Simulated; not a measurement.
# HoSi2Mn2, r2SCAN: a self-consistent calculation at fixed positions

Program: an electronic-structure code (development build), plane waves with its own PAW datasets. The cell is a known structure type with other elements put in, then strained and with its atoms displaced. It was generated, and needn't be a real material.

## Input

Lengths are in Å, energies in eV and positions fractional. Keys for the starting density, mixing and convergence are left out.

```yaml
crystal:
  lattice:
    - [0.03586, 3.930724, -0.014295]
    - [3.954407, 0.03586, -0.013503]
    - [2.012752, 2.001944, -5.316958]
  atoms:
    - { symbol: Ho, position: [0.996237, 0.998613, 0.01781] }
    - { symbol: Si, position: [0.416222, 0.347494, 0.226547] }
    - { symbol: Si, position: [0.574218, 0.65484, 0.811272] }
    - { symbol: Mn, position: [0.773021, 0.296703, 0.474913] }
    - { symbol: Mn, position: [0.253909, 0.736817, 0.471839] }
kpoints:
  mp_grid: { grid: [5, 5, 4], shift: [0.0, 0.5, 0.5] }
magnetization:
  spin_polarized: false
scf:
  occupations: { method: fermi_dirac, width: 0.0336 }
  lower_state_search: standard
hamiltonian:
  pseudopotentials: { kind: paw }
  xc: r2scan
basis:
  ecutwfc: 500
```

## Result

- Free energy: -20413.6959 eV per cell, -4082.7392 eV per atom (its zero depends on the PAW datasets)
- Energy extrapolated to zero smearing: -20413.6485 eV per cell
- Valence electrons: 59
- k-points at the start of the run: 50
- Spin: not polarised

Electrons near each atom are the smooth valence density's integral over a sphere (radii in Å: Ho 1.40, Si 1.40, Mn 1.40). The spheres may overlap, only waves up to 11 Å⁻¹ are summed, and the values aren't ionic charges.

| Atom | Electrons |
|---|---|
| Ho 1 | 18.98 |
| Si 2 | 3.95 |
| Si 3 | 3.53 |
| Mn 4 | 14.59 |
| Mn 5 | 14.59 |

Long-wave Fourier components of the smooth valence density, as the integral over the cell of the density times exp(-iG·r), in electrons:

| h k l | d, Å | Re | Im |
|---|---|---|---|
| 0 0 1 | 5.303 | -6.97 | -6.61 |
| 0 1 1 | 3.713 | 16.6 | -0.86 |
| 0 1 0 | 3.697 | 9.03 | 0.61 |
| 1 0 1 | 3.694 | 11.3 | -1.26 |
| 1 0 0 | 3.677 | 13.6 | 0.14 |
| 1 1 1 | 2.813 | -4.64 | -0.76 |
| 1 -1 0 | 2.762 | -5.34 | -0.19 |
| 0 0 2 | 2.651 | 28.8 | 3.91 |
| 0 1 2 | 2.644 | 8.24 | -3.55 |
| 1 0 2 | 2.638 | 14.2 | -2.23 |
| 0 1 -1 | 2.627 | 16.3 | 0.67 |
| 1 0 -1 | 2.619 | 11.4 | 1.93 |
| 1 1 2 | 2.495 | 29.3 | 0.22 |
| 1 1 0 | 2.475 | 29.0 | -2.94 |

This state isn't known to be the ground state. Spin polarisation was switched off, and a magnetic state may lie much lower.
